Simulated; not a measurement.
# Ba2Fe4O6, r2SCAN +U: a self-consistent calculation at fixed positions

Program: an electronic-structure code (development build), plane waves with its own PAW datasets. The cell is a known structure type with other elements put in, at an estimated volume. It was generated, and needn't be a real material.

## Input

Lengths are in Å, energies in eV and positions fractional. Keys for the starting density, mixing and convergence are left out.

```yaml
crystal:
  lattice:
    - [0.0, -4.30200934, 3.48477469]
    - [0.0, 4.30200934, 3.48477469]
    - [5.3797192, 2.15100517, -1.74238784]
  atoms:
    - { symbol: Ba, position: [0.25, 0.25, 0.0] }
    - { symbol: Ba, position: [0.75, 0.75, 0.0] }
    - { symbol: Fe, position: [0.4383, 0.75, 0.3766], spin: 4.0 }
    - { symbol: Fe, position: [0.9383, 0.25, 0.3766], spin: 4.0 }
    - { symbol: Fe, position: [0.0617, 0.75, 0.6234], spin: 4.0 }
    - { symbol: Fe, position: [0.5617, 0.25, 0.6234], spin: 4.0 }
    - { symbol: O, position: [0.203, 0.0, 0.406] }
    - { symbol: O, position: [0.703, 0.5, 0.406] }
    - { symbol: O, position: [0.297, 0.5, 0.594] }
    - { symbol: O, position: [0.797, 0.0, 0.594] }
    - { symbol: O, position: [0.25, 0.75, 0.0] }
    - { symbol: O, position: [0.75, 0.25, 0.0] }
kpoints:
  mp_grid: { grid: [4, 4, 4], shift: [0.0, 0.5, 0.0] }
magnetization:
  spin_polarized: true
scf:
  occupations: { method: fermi_dirac }
  lower_state_search: full
hamiltonian:
  pseudopotentials: { kind: paw }
  xc: r2scan
  hubbard:
    projectors: all-electron-ortho-atomic
    sites: [{ species: Fe, l: d, u: 4.86, j: 0.98 }]
basis:
  ecutwfc: 500
```

## Result

- Free energy: -33286.7328 eV per cell, -2773.8944 eV per atom (its zero depends on the PAW datasets)
- Energy extrapolated to zero smearing: -33286.7328 eV per cell
- Valence electrons: 120
- k-points at the start of the run: 32 (the crystal's symmetry wasn't imposed)
- Spin: collinear
- Total spin moment of the cell: about 0.0 μB

Electrons near each atom are the smooth valence density's integral over a sphere (radii in Å: Ba 1.40, Fe 1.40, O 0.95). The spheres may overlap, only waves up to 11 Å⁻¹ are summed, and the values aren't ionic charges. The spin moments are the program's own, from other spheres that don't overlap.

| Atom | Electrons | Spin moment, μB |
|---|---|---|
| Ba 1 | 7.43 | 0.00 |
| Ba 2 | 7.43 | 0.00 |
| Fe 3 | 15.47 | -3.35 |
| Fe 4 | 15.47 | 3.35 |
| Fe 5 | 15.47 | 3.35 |
| Fe 6 | 15.47 | -3.35 |
| O 7 | 5.73 | 0.00 |
| O 8 | 5.73 | 0.00 |
| O 9 | 5.73 | 0.00 |
| O 10 | 5.73 | 0.00 |
| O 11 | 5.72 | 0.00 |
| O 12 | 5.72 | 0.00 |

Long-wave Fourier components of the smooth valence density, as its integral over the cell times exp(-iG·r), in electrons:

| h k l | d, Å | Re | Im |
|---|---|---|---|
| 0 0 1 | 5.380 | -33.9 | 0.00 |
| 1 -1 -1 | 3.994 | -13.3 | 0.00 |
| 1 -1 0 | 3.994 | -13.3 | 0.00 |
| 1 1 -1 | 3.315 | 25.3 | 0.00 |
| 1 1 0 | 3.315 | 25.3 | 0.00 |
| 1 -1 -2 | 2.755 | 23.5 | 0.00 |
| 1 -1 1 | 2.755 | 23.5 | 0.00 |
| 0 2 0 | 2.708 | -39.7 | 0.00 |
| 2 0 -1 | 2.708 | -39.7 | 0.00 |
| 0 0 2 | 2.690 | 21.3 | 0.00 |
| 1 1 -2 | 2.499 | -46.3 | 0.00 |
| 1 1 1 | 2.499 | -46.3 | 0.00 |
| 2 0 -2 | 2.419 | 3.74 | 0.00 |
| 0 2 -1 | 2.419 | 3.75 | 0.00 |

This state isn't known to be the ground state.
